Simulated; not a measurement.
# Br4S3In4, r2SCAN: a self-consistent calculation at fixed positions

Program: an electronic-structure code (development build), plane waves with its own PAW datasets. The cell is a crystal's, with a point defect. It was generated, and needn't be a real material.

## Input

Lengths are in Å, energies in eV and positions fractional. Keys for the starting density, mixing and convergence are left out.

```yaml
crystal:
  lattice:
    - [8.271022, 0.191783, 0.092878]
    - [0.227476, 9.68937, 0.176272]
    - [0.044678, 0.07149, 3.998536]
  atoms:
    - { symbol: Br, position: [0.519768, 0.813814, 0.250301] }
    - { symbol: Br, position: [0.481633, 0.183554, 0.777078] }
    - { symbol: Br, position: [0.001659, 0.668264, 0.244311] }
    - { symbol: Br, position: [0.998191, 0.319963, 0.790297] }
    - { symbol: S, position: [0.832141, 0.049396, 0.233431] }
    - { symbol: S, position: [0.18715, 0.948655, 0.776379] }
    - { symbol: S, position: [0.344055, 0.453832, 0.250392] }
    - { symbol: In, position: [0.123705, 0.136766, 0.260591] }
    - { symbol: In, position: [0.880347, 0.860274, 0.741979] }
    - { symbol: In, position: [0.63379, 0.35804, 0.228196] }
    - { symbol: In, position: [0.396482, 0.633481, 0.713745] }
kpoints:
  mp_grid: { grid: [2, 2, 5], shift: [0.5, 0.5, 0.0] }
magnetization:
  spin_polarized: false
scf:
  occupations: { method: fermi_dirac, width: 0.0379 }
  lower_state_search: "off"
hamiltonian:
  pseudopotentials: { kind: paw }
  xc: r2scan
basis:
  ecutwfc: 500
```

## Result

- Free energy: -36341.4142 eV per cell, -3303.7649 eV per atom (its zero depends on the PAW datasets)
- Energy extrapolated to zero smearing: -36341.4029 eV per cell
- Valence electrons: 98
- k-points at the start of the run: 10
- Spin: not polarised

Electrons near each atom are the smooth valence density's integral over a sphere (radii in Å: Br 1.40, S 1.32, In 1.40). The spheres may overlap, only waves up to 11 Å⁻¹ are summed, and the values aren't ionic charges.

| Atom | Electrons |
|---|---|
| Br 1 | 6.02 |
| Br 2 | 6.05 |
| Br 3 | 6.03 |
| Br 4 | 6.04 |
| S 5 | 5.20 |
| S 6 | 5.18 |
| S 7 | 5.20 |
| In 8 | 11.19 |
| In 9 | 11.16 |
| In 10 | 11.31 |
| In 11 | 11.16 |

Long-wave Fourier components of the smooth valence density, as its integral over the cell times exp(-iG·r), in electrons:

| h k l | d, Å | Re | Im |
|---|---|---|---|
| 0 1 0 | 9.677 | 4.48 | -2.12 |
| 1 0 0 | 8.263 | 1.64 | -3.25 |
| 1 1 0 | 6.432 | 18.2 | 2.77 |
| 1 -1 0 | 6.146 | 17.4 | 2.73 |
| 0 2 0 | 4.838 | -8.12 | 1.87 |
| 1 2 0 | 4.262 | -18.4 | -4.33 |
| 2 0 0 | 4.131 | 13.4 | 3.86 |
| 1 -2 0 | 4.094 | 21.7 | -3.75 |
| 0 0 1 | 3.996 | 1.07 | -4.42 |
| 2 1 0 | 3.864 | -26.3 | -0.13 |
| 0 1 1 | 3.740 | -14.8 | -0.08 |
| 2 -1 0 | 3.738 | 18.2 | -5.91 |
| 0 1 -1 | 3.648 | 15.8 | -7.05 |
| 1 0 1 | 3.627 | 4.77 | 2.57 |

This state isn't known to be the ground state.
